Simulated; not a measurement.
# La2Se4Ni2O2, PBE +U: a self-consistent calculation at fixed positions

Program: an electronic-structure code (development build), plane waves with its own PAW datasets. The cell is a known structure type with other elements put in, at an estimated volume. It was generated, and needn't be a real material.

## Input

Lengths are in Å, energies in eV and positions fractional. Keys for the starting density, mixing and convergence are left out.

```yaml
crystal:
  lattice:
    - [0.0, 3.86153, 0.0]
    - [5.819525, -1.930765, 0.0]
    - [0.028054, 0.0, -8.383774]
  atoms:
    - { symbol: La, position: [0.23032, 0.46064, 0.80207], spin: 0.0 }
    - { symbol: La, position: [0.76968, 0.53936, 0.19793], spin: 0.0 }
    - { symbol: Se, position: [0.95307, 0.90614, 0.80056], spin: 0.0 }
    - { symbol: Se, position: [0.04693, 0.09386, 0.19944], spin: 0.0 }
    - { symbol: Se, position: [0.64068, 0.28136, 0.53517], spin: 0.0 }
    - { symbol: Se, position: [0.35932, 0.71864, 0.46483], spin: 0.0 }
    - { symbol: Ni, position: [0.5, 0.0, 0.0], spin: 2.0 }
    - { symbol: Ni, position: [0.0, 0.0, 0.5], spin: 2.0 }
    - { symbol: O, position: [0.6629, 0.3258, 0.9418], spin: 0.0 }
    - { symbol: O, position: [0.3371, 0.6742, 0.0582], spin: 0.0 }
kpoints:
  mp_grid: { grid: [5, 3, 2], shift: [0.5, 0.5, 0.0] }
magnetization:
  spin_polarized: true
scf:
  occupations: { method: fermi_dirac }
hamiltonian:
  pseudopotentials: { kind: paw }
  xc: pbe
  hubbard:
    projectors: atomic
    sites: [{ species: Ni, l: d, u_eff: 1.37 }]
    double_counting: amf
basis:
  ecutwfc: 420
```

## Result

- Free energy: -47201.5295 eV per cell, -4720.1530 eV per atom (its zero depends on the PAW datasets)
- Energy extrapolated to zero smearing: -47201.4590 eV per cell
- Valence electrons: 134
- k-points at the start of the run: 16
- Spin: collinear
- Total spin moment of the cell: about 0.0 μB

Electrons near each atom are the smooth valence density's integral over a sphere (radii in Å: La 1.40, Se 1.40, Ni 1.38, O 0.95). The spheres may overlap, only waves up to 11 Å⁻¹ are summed, and the values aren't ionic charges. The spin moments are the program's own, from other spheres that don't overlap.

| Atom | Electrons | Spin moment, μB |
|---|---|---|
| La 1 | 8.25 | 0.00 |
| La 2 | 8.25 | 0.00 |
| Se 3 | 15.03 | -0.02 |
| Se 4 | 15.03 | -0.02 |
| Se 5 | 15.02 | 0.00 |
| Se 6 | 15.02 | 0.00 |
| Ni 7 | 17.69 | -0.51 |
| Ni 8 | 17.47 | 0.57 |
| O 9 | 5.67 | 0.01 |
| O 10 | 5.67 | 0.01 |

Long-wave Fourier components of the smooth valence density, as its integral over the cell times exp(-iG·r), in electrons:

| h k l | d, Å | Re | Im |
|---|---|---|---|
| 0 0 1 | 8.384 | -3.16 | 0.00 |
| 0 1 0 | 5.819 | 30.3 | 0.00 |
| 0 1 1 | 4.788 | 1.37 | 0.00 |
| 0 1 -1 | 4.773 | 4.89 | 0.00 |
| 0 0 2 | 4.192 | 31.1 | 0.00 |
| 1 0 0 | 3.665 | 4.02 | 0.00 |
| 1 -1 0 | 3.665 | 4.02 | 0.00 |
| 0 1 2 | 3.407 | 2.46 | 0.00 |
| 0 1 -2 | 3.396 | 23.2 | 0.00 |
| 1 0 1 | 3.360 | -15.7 | 0.00 |
| 1 -1 -1 | 3.360 | -15.7 | 0.00 |
| 1 0 -1 | 3.357 | -6.97 | 0.00 |
| 1 -1 1 | 3.357 | -6.98 | 0.00 |
| 0 2 0 | 2.910 | 16.7 | 0.00 |

This state isn't known to be the ground state.
